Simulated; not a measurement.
# K4Cd2Ag2, r2SCAN: a self-consistent calculation at fixed positions

Program: an electronic-structure code (development build), plane waves with its own PAW datasets. The cell is a known structure type with other elements put in, then strained and with its atoms displaced. It was generated, and needn't be a real material.

## Input

Lengths are in Å, energies in eV and positions fractional. Keys for the starting density, mixing and convergence are left out.

```yaml
crystal:
  lattice:
    - [-6.045306, -0.134051, 0.084983]
    - [-0.161358, -4.345907, 5.605082]
    - [0.017197, 4.125191, 5.431773]
  atoms:
    - { symbol: K, position: [0.767122, 0.318448, 0.983015] }
    - { symbol: K, position: [0.221955, 0.006925, 0.318037] }
    - { symbol: K, position: [0.734347, 0.944348, 0.690213] }
    - { symbol: K, position: [0.270536, 0.700803, 0.984319] }
    - { symbol: Cd, position: [0.744096, 0.757662, 0.240471] }
    - { symbol: Cd, position: [0.261914, 0.208653, 0.796798] }
    - { symbol: Ag, position: [0.017556, 0.485057, 0.47796] }
    - { symbol: Ag, position: [0.472243, 0.489017, 0.496374] }
kpoints:
  mp_grid: { grid: [3, 3, 3], shift: [0.5, 0.5, 0.5] }
magnetization:
  spin_polarized: false
scf:
  occupations: { method: fermi_dirac, width: 0.0566 }
  lower_state_search: "off"
hamiltonian:
  pseudopotentials: { kind: paw }
  xc: r2scan
basis:
  ecutwfc: 500
```

## Result

- Free energy: -37913.8666 eV per cell, -4739.2333 eV per atom (its zero depends on the PAW datasets)
- Energy extrapolated to zero smearing: -37913.8583 eV per cell
- Valence electrons: 114
- k-points at the start of the run: 14
- Spin: not polarised

Electrons near each atom are the smooth valence density's integral over a sphere (radii in Å: K 1.40, Cd 1.40, Ag 1.40). The spheres may overlap, only waves up to 11 Å⁻¹ are summed, and the values aren't ionic charges.

| Atom | Electrons |
|---|---|
| K 1 | 7.83 |
| K 2 | 7.83 |
| K 3 | 7.83 |
| K 4 | 7.84 |
| Cd 5 | 18.75 |
| Cd 6 | 18.73 |
| Ag 7 | 18.02 |
| Ag 8 | 18.01 |

Long-wave Fourier components of the smooth valence density, as its integral over the cell times exp(-iG·r), in electrons:

| h k l | d, Å | Re | Im |
|---|---|---|---|
| 0 1 0 | 6.844 | -19.9 | 0.38 |
| 0 0 1 | 6.588 | -19.0 | -1.87 |
| 1 0 0 | 6.040 | -1.44 | -4.71 |
| 0 1 1 | 5.514 | 55.1 | 3.74 |
| 1 1 0 | 4.646 | -23.3 | -1.62 |
| 1 0 -1 | 4.491 | -20.7 | 4.96 |
| 1 -1 0 | 4.420 | 23.0 | 1.45 |
| 1 0 1 | 4.413 | 19.0 | -3.07 |
| 0 1 -1 | 4.230 | -6.10 | -6.42 |
| 1 1 1 | 4.125 | -0.64 | -5.69 |
| 1 -1 -1 | 4.021 | -3.28 | -4.32 |
| 1 1 -1 | 3.536 | 12.9 | -6.41 |
| 0 2 0 | 3.422 | 1.72 | 2.72 |
| 0 2 1 | 3.421 | -38.6 | -8.23 |

This state isn't known to be the ground state.
